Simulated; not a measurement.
# Pd4Y2, a composed functional: a self-consistent calculation at fixed positions

Program: an electronic-structure code (development build), plane waves with its own PAW datasets. The cell is strained, with displaced atoms. It was generated, and needn't be a real material.

## Input

Lengths are in Å, energies in eV and positions fractional. Keys for the starting density, mixing and convergence are left out.

```yaml
crystal:
  lattice:
    - [-2.195431, 1.787944, 4.890696]
    - [4.153033, 0.05397, -0.120067]
    - [2.30337, 6.380525, -5.264623]
  atoms:
    - { symbol: Pd, position: [0.089256, 0.253344, 0.583841] }
    - { symbol: Pd, position: [0.631103, 0.301785, 0.14213] }
    - { symbol: Pd, position: [0.361638, 0.720058, 0.883707] }
    - { symbol: Pd, position: [0.884711, 0.753692, 0.398066] }
    - { symbol: "Y", position: [0.0187, 0.026043, 0.027047] }
    - { symbol: "Y", position: [0.50823, 0.994003, 0.507792] }
kpoints:
  mp_grid: { grid: [4, 5, 3], shift: [0.0, 0.0, 0.5] }
magnetization:
  spin_polarized: false
scf:
  occupations: { method: fermi_dirac }
  lower_state_search: "off"
hamiltonian:
  pseudopotentials: { kind: paw }
  xc: { exchange: r2scan, correlation: pbesol }
basis:
  ecutwfc: 500
```

## Result

- Free energy: -35709.7310 eV per cell, -5951.6218 eV per atom (its zero depends on the PAW datasets)
- Energy extrapolated to zero smearing: -35709.6588 eV per cell
- Valence electrons: 94
- k-points at the start of the run: 31
- Spin: not polarised

Electrons near each atom are the smooth valence density's integral over a sphere (radii in Å: Pd 1.40, Y 1.40). The spheres may overlap, only waves up to 11 Å⁻¹ are summed, and the values aren't ionic charges.

| Atom | Electrons |
|---|---|
| Pd 1 | 17.23 |
| Pd 2 | 17.15 |
| Pd 3 | 17.10 |
| Pd 4 | 17.25 |
| Y 5 | 8.60 |
| Y 6 | 8.64 |

Long-wave Fourier components of the smooth valence density, as its integral over the cell times exp(-iG·r), in electrons:

| h k l | d, Å | Re | Im |
|---|---|---|---|
| 0 0 1 | 7.772 | -5.07 | -4.63 |
| 1 0 -1 | 4.903 | -45.3 | -3.58 |
| 1 0 0 | 4.886 | 4.04 | 0.99 |
| 1 -1 -1 | 3.900 | 17.4 | 2.12 |
| 0 0 2 | 3.886 | 22.1 | -1.35 |
| 0 1 0 | 3.744 | 5.74 | -0.33 |
| 1 0 -2 | 3.666 | 4.18 | -3.15 |
| 1 0 1 | 3.644 | 5.47 | -3.76 |
| 1 -1 0 | 3.606 | 1.17 | 1.15 |
| 0 1 1 | 3.602 | -8.77 | 2.00 |
| 1 -1 -2 | 3.376 | 7.99 | 7.79 |
| 0 1 -1 | 3.182 | -0.59 | 0.83 |
| 0 1 2 | 2.938 | -32.6 | 0.27 |
| 1 -1 1 | 2.873 | -33.1 | -4.93 |

This state isn't known to be the ground state.
